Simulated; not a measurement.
# CaMgC2O6, revPBE: a self-consistent calculation at fixed positions

Program: an electronic-structure code (development build), plane waves with its own PAW datasets. The cell matches entry 9001004 of the Crystallography Open Database, at 1.002 times its volume per atom.

## Input

Lengths are in Å, energies in eV and positions fractional. Keys for the starting density, mixing and convergence are left out.

```yaml
crystal:
  lattice:
    - [2.40516537, 1.38862037, 5.33780693]
    - [-2.40516537, 1.38862037, 5.33780693]
    - [0.0, -2.77725074, 5.33780693]
  atoms:
    - { symbol: Ca, position: [0.0, 0.0, 0.0] }
    - { symbol: Mg, position: [0.5, 0.5, 0.5] }
    - { symbol: C, position: [0.24289, 0.24289, 0.24289] }
    - { symbol: C, position: [0.75711, 0.75711, 0.75711] }
    - { symbol: O, position: [0.49193, 0.96053, 0.27933] }
    - { symbol: O, position: [0.27933, 0.49193, 0.96053] }
    - { symbol: O, position: [0.96053, 0.27933, 0.49193] }
    - { symbol: O, position: [0.50807, 0.03947, 0.72067] }
    - { symbol: O, position: [0.72067, 0.50807, 0.03947] }
    - { symbol: O, position: [0.03947, 0.72067, 0.50807] }
kpoints:
  mp_grid: { grid: [5, 5, 5], shift: [0.5, 0.5, 0.5] }
magnetization:
  spin_polarized: false
scf:
  occupations: { method: fermi_dirac }
  lower_state_search: "off"
hamiltonian:
  pseudopotentials: { kind: paw }
  xc: revpbe
basis:
  ecutwfc: 420
```

## Result

- Free energy: -7668.4191 eV per cell, -766.8419 eV per atom (its zero depends on the PAW datasets)
- Energy extrapolated to zero smearing: -7668.4191 eV per cell
- Valence electrons: 64
- k-points at the start of the run: 23
- Spin: not polarised

Electrons near each atom are the smooth valence density's integral over a sphere (radii in Å: Ca 1.40, Mg 1.40, C 1.06, O 0.95). The spheres may overlap, only waves up to 11 Å⁻¹ are summed, and the values aren't ionic charges.

| Atom | Electrons |
|---|---|
| Ca 1 | 8.51 |
| Mg 2 | 9.54 |
| C 3 | 5.97 |
| C 4 | 5.97 |
| O 5 | 6.01 |
| O 6 | 6.01 |
| O 7 | 6.01 |
| O 8 | 6.01 |
| O 9 | 6.01 |
| O 10 | 6.01 |

Long-wave Fourier components of the smooth valence density, as its integral over the cell times exp(-iG·r), in electrons:

| h k l | d, Å | Re | Im |
|---|---|---|---|
| 1 1 1 | 5.338 | -5.34 | 0.00 |
| 0 0 1 | 4.032 | -2.98 | 0.00 |
| 0 1 0 | 4.032 | -2.98 | 0.00 |
| 1 0 0 | 4.032 | -2.98 | 0.00 |
| 1 1 0 | 3.696 | 1.82 | 0.00 |
| 0 1 1 | 3.696 | 1.82 | 0.00 |
| 1 0 1 | 3.696 | 1.82 | 0.00 |
| 1 1 2 | 2.886 | 23.2 | 0.00 |
| 1 2 1 | 2.886 | 23.2 | 0.00 |
| 2 1 1 | 2.886 | 23.2 | 0.00 |
| 2 2 2 | 2.669 | -15.9 | 0.00 |
| 2 2 1 | 2.539 | 2.04 | 0.00 |
| 1 2 2 | 2.539 | 2.04 | 0.00 |
| 2 1 2 | 2.539 | 2.04 | 0.00 |

This state isn't known to be the ground state.
